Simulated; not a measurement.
# Bi4Pd2O8F, a composed functional: a self-consistent calculation at fixed positions

Program: an electronic-structure code (development build), plane waves with its own PAW datasets. The cell is a crystal's, with a point defect. It was generated, and needn't be a real material.

## Input

Lengths are in Å, energies in eV and positions fractional. Keys for the starting density, mixing and convergence are left out.

```yaml
crystal:
  lattice:
    - [0.000578, -0.059457, 6.009134]
    - [4.389493, -4.398609, 3.048371]
    - [4.453217, 4.462911, -3.047527]
  atoms:
    - { symbol: Bi, position: [0.299568, 0.861547, 0.508635] }
    - { symbol: Bi, position: [0.212714, 0.483603, 0.867138] }
    - { symbol: Bi, position: [0.65852, 0.144333, 0.492155] }
    - { symbol: Bi, position: [0.853602, 0.488386, 0.189364] }
    - { symbol: Pd, position: [0.228944, 0.959774, 0.997097] }
    - { symbol: Pd, position: [0.678341, 0.015461, 0.024942] }
    - { symbol: O, position: [0.283334, 0.091503, 0.316441] }
    - { symbol: O, position: [0.395419, 0.623843, 0.125476] }
    - { symbol: O, position: [0.0301, 0.889247, 0.656276] }
    - { symbol: O, position: [0.953409, 0.313212, 0.878993] }
    - { symbol: O, position: [0.767684, 0.668364, 0.920332] }
    - { symbol: O, position: [0.805603, 0.900407, 0.316531] }
    - { symbol: O, position: [0.555185, 0.319936, 0.124668] }
    - { symbol: O, position: [0.436867, 0.121522, 0.688198] }
    - { symbol: F, position: [0.310278, 0.49302, 0.316462] }
kpoints:
  mp_grid: { grid: [4, 3, 3], shift: [0.5, 0.0, 0.0] }
magnetization:
  spin_polarized: false
scf:
  occupations: { method: fermi_dirac }
  lower_state_search: "off"
hamiltonian:
  pseudopotentials: { kind: paw }
  xc: { exchange: { pbe: 0.81, rpbe: 0.19 }, correlation: pbe }
total_charge: 2
basis:
  ecutwfc: 420
```

## Result

- Free energy: -68902.8208 eV per cell, -4593.5214 eV per atom (its zero depends on the PAW datasets)
- Energy extrapolated to zero smearing: -68902.6751 eV per cell
- Valence electrons: 149
- k-points at the start of the run: 18
- Spin: not polarised

Electrons near each atom are the smooth valence density's integral over a sphere (radii in Å: Bi 1.40, Pd 1.40, O 0.95, F 0.96). The spheres may overlap, only waves up to 11 Å⁻¹ are summed, and the values aren't ionic charges.

| Atom | Electrons |
|---|---|
| Bi 1 | 12.56 |
| Bi 2 | 12.84 |
| Bi 3 | 12.85 |
| Bi 4 | 12.51 |
| Pd 5 | 16.89 |
| Pd 6 | 17.21 |
| O 7 | 5.57 |
| O 8 | 5.61 |
| O 9 | 5.59 |
| O 10 | 5.40 |
| O 11 | 5.46 |
| O 12 | 5.64 |
| O 13 | 5.65 |
| O 14 | 5.52 |
| F 15 | 6.65 |

Long-wave Fourier components of the smooth valence density, as its integral over the cell times exp(-iG·r), in electrons:

| h k l | d, Å | Re | Im |
|---|---|---|---|
| 0 0 1 | 6.283 | 24.4 | -12.3 |
| 0 1 0 | 6.192 | 22.0 | -1.80 |
| 1 1 -1 | 5.008 | -8.35 | -3.23 |
| 1 1 0 | 4.971 | 0.26 | 10.2 |
| 1 0 -1 | 4.969 | -5.51 | -4.13 |
| 1 0 0 | 4.917 | -9.57 | -8.53 |
| 0 1 1 | 4.421 | -8.92 | 7.11 |
| 0 1 -1 | 4.400 | -8.70 | -5.56 |
| 1 1 -2 | 3.335 | 16.1 | 10.4 |
| 1 0 -2 | 3.328 | -22.9 | -9.44 |
| 1 2 -1 | 3.308 | -8.58 | -14.2 |
| 1 1 1 | 3.301 | -9.92 | -8.92 |
| 1 2 0 | 3.301 | 16.7 | 7.06 |
| 1 0 1 | 3.281 | 13.0 | 12.2 |

This state isn't known to be the ground state.
